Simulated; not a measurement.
# Au2La4, BLYP: a self-consistent calculation at fixed positions

Program: an electronic-structure code (development build), plane waves with its own PAW datasets. The cell is a known structure type with other elements put in, at an estimated volume. It was generated, and needn't be a real material.

## Input

Lengths are in Å, energies in eV and positions fractional. Keys for the starting density, mixing and convergence are left out.

```yaml
crystal:
  lattice:
    - [0.0, 0.0, 6.179124]
    - [4.149815, -4.149815, 3.089562]
    - [4.149815, 4.149815, -3.089562]
  atoms:
    - { symbol: Au, position: [0.25, 0.0, 0.0] }
    - { symbol: Au, position: [0.75, 0.0, 0.0] }
    - { symbol: La, position: [0.658, 0.5, 0.816] }
    - { symbol: La, position: [0.158, 0.184, 0.5] }
    - { symbol: La, position: [0.342, 0.5, 0.184] }
    - { symbol: La, position: [0.842, 0.816, 0.5] }
kpoints:
  mp_grid: { grid: [4, 3, 3], shift: [0.5, 0.0, 0.0] }
magnetization:
  spin_polarized: false
scf:
  occupations: { method: fermi_dirac, width: 0.0117 }
  lower_state_search: "off"
hamiltonian:
  pseudopotentials: { kind: paw }
  xc: blyp
basis:
  ecutwfc: 420
```

## Result

- Free energy: -51430.9451 eV per cell, -8571.8242 eV per atom (its zero depends on the PAW datasets)
- Energy extrapolated to zero smearing: -51430.9443 eV per cell
- Valence electrons: 82
- k-points at the start of the run: 12
- Spin: not polarised

Electrons near each atom are the smooth valence density's integral over a sphere (radii in Å: Au 1.40, La 1.40). The spheres may overlap, only waves up to 11 Å⁻¹ are summed, and the values aren't ionic charges.

| Atom | Electrons |
|---|---|
| Au 1 | 17.77 |
| Au 2 | 17.77 |
| La 3 | 8.17 |
| La 4 | 8.17 |
| La 5 | 8.17 |
| La 6 | 8.17 |

Long-wave Fourier components of the smooth valence density, as its integral over the cell times exp(-iG·r), in electrons:

| h k l | d, Å | Re | Im |
|---|---|---|---|
| 0 0 1 | 5.869 | 23.6 | 0.00 |
| 0 1 0 | 5.869 | 23.6 | 0.00 |
| 0 1 1 | 4.150 | 19.5 | 0.00 |
| 0 1 -1 | 4.150 | 19.5 | 0.00 |
| 1 0 1 | 3.182 | -13.3 | 0.00 |
| 1 0 -2 | 3.182 | 13.3 | 0.00 |
| 1 1 1 | 3.182 | 13.3 | 0.00 |
| 1 1 -2 | 3.182 | -13.3 | 0.00 |
| 1 2 0 | 3.182 | -13.3 | 0.00 |
| 1 2 -1 | 3.182 | 13.3 | 0.00 |
| 1 -1 0 | 3.182 | 13.3 | 0.00 |
| 1 -1 -1 | 3.182 | -13.3 | 0.00 |
| 2 1 -1 | 3.090 | -7.62 | 0.00 |
| 0 0 2 | 2.934 | 25.6 | 0.00 |

This state isn't known to be the ground state.
